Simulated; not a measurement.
# K2GeNaF6, BLYP: a self-consistent calculation at fixed positions

Program: an electronic-structure code (development build), plane waves with its own PAW datasets. The cell is a known structure type with other elements put in, at an estimated volume. It was generated, and needn't be a real material.

## Input

Lengths are in Å, energies in eV and positions fractional. Keys for the starting density, mixing and convergence are left out.

```yaml
crystal:
  lattice:
    - [0.0, 4.30653, 4.30653]
    - [4.30653, 0.0, 4.30653]
    - [4.30653, 4.30653, 0.0]
  atoms:
    - { symbol: K, position: [0.25, 0.25, 0.25] }
    - { symbol: K, position: [0.75, 0.75, 0.75] }
    - { symbol: Ge, position: [0.0, 0.0, 0.0] }
    - { symbol: Na, position: [0.5, 0.5, 0.5] }
    - { symbol: F, position: [0.771, 0.229, 0.229] }
    - { symbol: F, position: [0.229, 0.771, 0.229] }
    - { symbol: F, position: [0.229, 0.771, 0.771] }
    - { symbol: F, position: [0.771, 0.229, 0.771] }
    - { symbol: F, position: [0.229, 0.229, 0.771] }
    - { symbol: F, position: [0.771, 0.771, 0.229] }
kpoints:
  mp_grid: { grid: [4, 4, 4], shift: [0.0, 0.0, 0.0] }
magnetization:
  spin_polarized: false
scf:
  occupations: { method: fermi_dirac }
  lower_state_search: "off"
hamiltonian:
  pseudopotentials: { kind: paw }
  xc: blyp
basis:
  ecutwfc: 420
```

## Result

- Free energy: -13755.9344 eV per cell, -1375.5934 eV per atom (its zero depends on the PAW datasets)
- Energy extrapolated to zero smearing: -13755.8851 eV per cell
- Valence electrons: 83
- k-points at the start of the run: 8
- Spin: not polarised

Electrons near each atom are the smooth valence density's integral over a sphere (radii in Å: K 1.40, Ge 1.40, Na 1.40, F 0.96). The spheres may overlap, only waves up to 11 Å⁻¹ are summed, and the values aren't ionic charges.

| Atom | Electrons |
|---|---|
| K 1 | 7.84 |
| K 2 | 7.84 |
| Ge 3 | 13.52 |
| Na 4 | 8.34 |
| F 5 | 6.70 |
| F 6 | 6.70 |
| F 7 | 6.70 |
| F 8 | 6.70 |
| F 9 | 6.70 |
| F 10 | 6.70 |

Long-wave Fourier components of the smooth valence density, as its integral over the cell times exp(-iG·r), in electrons:

| h k l | d, Å | Re | Im |
|---|---|---|---|
| 0 0 1 | 4.973 | 8.99 | 0.00 |
| 0 1 0 | 4.973 | 8.99 | 0.00 |
| 1 0 0 | 4.973 | 8.99 | 0.00 |
| 1 1 1 | 4.973 | 8.99 | 0.00 |
| 0 1 1 | 4.306 | 18.7 | 0.00 |
| 1 0 1 | 4.306 | 18.7 | 0.00 |
| 1 1 0 | 4.306 | 18.7 | 0.00 |
| 0 1 -1 | 3.045 | 16.1 | 0.00 |
| 1 0 -1 | 3.045 | 16.1 | 0.00 |
| 1 1 2 | 3.045 | 16.1 | 0.00 |
| 1 2 1 | 3.045 | 16.1 | 0.00 |
| 1 -1 0 | 3.045 | 16.1 | 0.00 |
| 2 1 1 | 3.045 | 16.1 | 0.00 |
| 0 1 2 | 2.597 | 1.27 | 0.00 |

This state isn't known to be the ground state.
